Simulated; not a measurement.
# CuO2Cr, PBE +U: a self-consistent calculation at fixed positions

Program: an electronic-structure code (development build), plane waves with its own PAW datasets. The cell matches entry 8104066 of the Crystallography Open Database, at 0.971 times its volume per atom.

## Input

Lengths are in Å, energies in eV and positions fractional. Keys for the starting density, mixing and convergence are left out.

```yaml
crystal:
  lattice:
    - [1.47220077, 0.84997884, 5.64441005]
    - [-1.47220077, 0.84997884, 5.64441005]
    - [0.0, -1.69994777, 5.64441005]
  atoms:
    - { symbol: Cu, position: [0.0, 0.0, 0.0], spin: 1.0 }
    - { symbol: O, position: [0.10792, 0.10792, 0.10792] }
    - { symbol: O, position: [0.89208, 0.89208, 0.89208] }
    - { symbol: Cr, position: [0.5, 0.5, 0.5], spin: -3.0 }
kpoints:
  mp_grid: { grid: [7, 7, 7], shift: [0.0, 0.0, 0.0] }
magnetization:
  spin_polarized: true
scf:
  occupations: { method: fermi_dirac }
hamiltonian:
  pseudopotentials: { kind: paw }
  xc: pbe
  hubbard:
    projectors: all-electron-ortho-atomic
    sites:
      - { species: Cr, l: d, u_eff: 4.17 }
      - { species: Cu, l: d, u_eff: 2.56 }
basis:
  ecutwfc: 420
```

## Result

- Free energy: -11135.7521 eV per cell, -2783.9380 eV per atom (its zero depends on the PAW datasets)
- Energy extrapolated to zero smearing: -11135.7521 eV per cell
- Valence electrons: 45
- k-points at the start of the run: 44
- Spin: collinear
- Total spin moment of the cell: about -3.0 μB

Electrons near each atom are the smooth valence density's integral over a sphere (radii in Å: Cu 1.40, O 0.95, Cr 1.40). The spheres may overlap, only waves up to 11 Å⁻¹ are summed, and the values aren't ionic charges. The spin moments are the program's own, from other spheres that don't overlap.

| Atom | Electrons | Spin moment, μB |
|---|---|---|
| Cu 1 | 19.09 | 0.00 |
| O 2 | 5.82 | 0.03 |
| O 3 | 5.82 | 0.03 |
| Cr 4 | 14.26 | -2.47 |

Long-wave Fourier components of the smooth valence density, as its integral over the cell times exp(-iG·r), in electrons:

| h k l | d, Å | Re | Im |
|---|---|---|---|
| 1 1 1 | 5.644 | 0.32 | 0.00 |
| 2 2 2 | 2.822 | 18.0 | 0.00 |
| 0 0 1 | 2.522 | 11.2 | 0.00 |
| 1 0 0 | 2.522 | 11.2 | 0.00 |
| 0 1 0 | 2.522 | 11.2 | 0.00 |
| 1 0 1 | 2.442 | 22.7 | 0.00 |
| 0 1 1 | 2.442 | 22.7 | 0.00 |
| 1 1 0 | 2.442 | 22.7 | 0.00 |
| 1 1 2 | 2.184 | 13.3 | 0.00 |
| 2 1 1 | 2.184 | 13.3 | 0.00 |
| 1 2 1 | 2.184 | 13.3 | 0.00 |
| 2 1 2 | 2.037 | -1.21 | 0.00 |
| 1 2 2 | 2.037 | -1.21 | 0.00 |
| 2 2 1 | 2.037 | -1.21 | 0.00 |

This state isn't known to be the ground state.
